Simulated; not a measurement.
# Ba2F2Zn2As2, r2SCAN0: a self-consistent calculation at fixed positions

Program: an electronic-structure code (development build), plane waves with its own PAW datasets. The cell is a known structure type with other elements put in, then strained and with its atoms displaced. It was generated, and needn't be a real material.

## Input

Lengths are in Å, energies in eV and positions fractional. Keys for the starting density, mixing and convergence are left out.

```yaml
crystal:
  lattice:
    - [4.376515, 0.002727, 0.034348]
    - [0.002727, 4.246076, 0.000509]
    - [0.075679, 0.001121, 9.634704]
  atoms:
    - { symbol: Ba, position: [0.748968, 0.740182, 0.344573] }
    - { symbol: Ba, position: [0.266226, 0.312198, 0.671019] }
    - { symbol: F, position: [0.304117, 0.743816, 0.492121] }
    - { symbol: F, position: [0.748759, 0.321907, 0.517997] }
    - { symbol: Zn, position: [0.264029, 0.698611, 0.001809] }
    - { symbol: Zn, position: [0.750352, 0.235149, 0.979033] }
    - { symbol: As, position: [0.260416, 0.223557, 0.175657] }
    - { symbol: As, position: [0.762875, 0.696585, 0.831505] }
kpoints:
  mp_grid: { grid: [3, 3, 1], shift: [0, 0, 0] }
magnetization:
  spin_polarized: false
scf:
  occupations: { method: fermi_dirac, width: 0.0297 }
hamiltonian:
  pseudopotentials: { kind: paw }
  xc: r2scan0
basis:
  ecutwfc: 500
```

## Result

The hybrid ran on the mesh above. Its free energy and density were then corrected to a 4×4×2 mesh, by adding the change that an r2SCAN run showed between the two meshes.

- Free energy: -29934.1058 eV per cell, -3741.7632 eV per atom (its zero depends on the PAW datasets)
- Valence electrons: 88
- k-points at the start of the run: 5
- Spin: not polarised

Electrons near each atom are the smooth valence density's integral over a sphere (radii in Å: Ba 1.40, F 0.96, Zn 1.40, As 1.40). The spheres may overlap, only waves up to 11 Å⁻¹ are summed, and the values aren't ionic charges.

| Atom | Electrons |
|---|---|
| Ba 1 | 7.36 |
| Ba 2 | 7.38 |
| F 3 | 6.78 |
| F 4 | 6.77 |
| Zn 5 | 11.06 |
| Zn 6 | 11.10 |
| As 7 | 14.02 |
| As 8 | 14.19 |

Long-wave Fourier components of the smooth valence density, as its integral over the cell times exp(-iG·r), in electrons:

| h k l | d, Å | Re | Im |
|---|---|---|---|
| 0 0 1 | 9.634 | 13.6 | 1.91 |
| 0 0 2 | 4.817 | 12.9 | 2.76 |
| 1 0 0 | 4.376 | -3.46 | 0.44 |
| 0 1 0 | 4.246 | -9.71 | 0.07 |
| 1 0 1 | 4.008 | -12.8 | 0.82 |
| 1 0 -1 | 3.961 | 16.2 | -1.58 |
| 0 1 1 | 3.886 | -8.63 | -8.12 |
| 0 1 -1 | 3.885 | 10.4 | 5.32 |
| 1 0 2 | 3.265 | -27.8 | 2.84 |
| 1 0 -2 | 3.214 | 22.4 | -0.09 |
| 0 0 3 | 3.211 | -7.78 | 4.41 |
| 0 1 2 | 3.186 | -25.6 | -0.51 |
| 0 1 -2 | 3.185 | 19.6 | 4.61 |
| 1 1 0 | 3.049 | 0.51 | -3.52 |

This state isn't known to be the ground state.
